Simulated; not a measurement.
# S2F2Zr2, B3LYP: a self-consistent calculation at fixed positions

Program: an electronic-structure code (development build), plane waves with its own PAW datasets. The cell is a known structure type with other elements put in, then strained and with its atoms displaced. It was generated, and needn't be a real material.

## Input

Lengths are in Å, energies in eV and positions fractional. Keys for the starting density, mixing and convergence are left out.

```yaml
crystal:
  lattice:
    - [3.65856, -0.011727, -0.062756]
    - [-0.011727, 3.653252, 0.062798]
    - [-0.111167, 0.111242, 6.125694]
  atoms:
    - { symbol: S, position: [0.261055, 0.234691, 0.731544] }
    - { symbol: S, position: [0.748777, 0.789133, 0.380356] }
    - { symbol: F, position: [0.726437, 0.262202, 0.006598] }
    - { symbol: F, position: [0.240897, 0.731501, 0.999213] }
    - { symbol: Zr, position: [0.266528, 0.244815, 0.257879] }
    - { symbol: Zr, position: [0.820045, 0.718307, 0.755813] }
kpoints:
  mp_grid: { grid: [3, 3, 2], shift: [0, 0, 0] }
magnetization:
  spin_polarized: false
scf:
  occupations: { method: fermi_dirac, width: 0.0187 }
hamiltonian:
  pseudopotentials: { kind: paw }
  xc: b3lyp
basis:
  ecutwfc: 420
```

## Result

The hybrid ran on the mesh above. Its free energy and density were then corrected to a 5×5×3 mesh, by adding the change that a BLYP run showed between the two meshes.

- Free energy: -11831.3518 eV per cell, -1971.8920 eV per atom (its zero depends on the PAW datasets)
- Valence electrons: 50
- k-points at the start of the run: 10
- Spin: not polarised

Electrons near each atom are the smooth valence density's integral over a sphere (radii in Å: S 1.32, F 0.96, Zr 1.40). The spheres may overlap, only waves up to 11 Å⁻¹ are summed, and the values aren't ionic charges.

| Atom | Electrons |
|---|---|
| S 1 | 5.74 |
| S 2 | 5.75 |
| F 3 | 6.81 |
| F 4 | 6.83 |
| Zr 5 | 9.91 |
| Zr 6 | 10.30 |

Long-wave Fourier components of the smooth valence density, as its integral over the cell times exp(-iG·r), in electrons:

| h k l | d, Å | Re | Im |
|---|---|---|---|
| 0 0 1 | 6.120 | 8.75 | 1.35 |
| 1 0 0 | 3.657 | 1.55 | -0.68 |
| 0 1 0 | 3.651 | -1.12 | -0.24 |
| 1 0 -1 | 3.189 | 6.31 | -4.65 |
| 0 1 1 | 3.185 | -9.44 | -2.93 |
| 1 0 1 | 3.092 | -6.82 | 1.88 |
| 0 1 -1 | 3.088 | 5.84 | 0.44 |
| 0 0 2 | 3.060 | -3.66 | 2.73 |
| 1 -1 0 | 2.591 | 2.60 | -4.21 |
| 1 1 0 | 2.577 | -3.47 | 3.15 |
| 1 -1 -1 | 2.430 | -13.6 | -1.09 |
| 1 0 -2 | 2.388 | -0.35 | 1.93 |
| 0 1 2 | 2.387 | -2.60 | 2.16 |
| 1 1 1 | 2.375 | 10.4 | 0.26 |

This state isn't known to be the ground state.
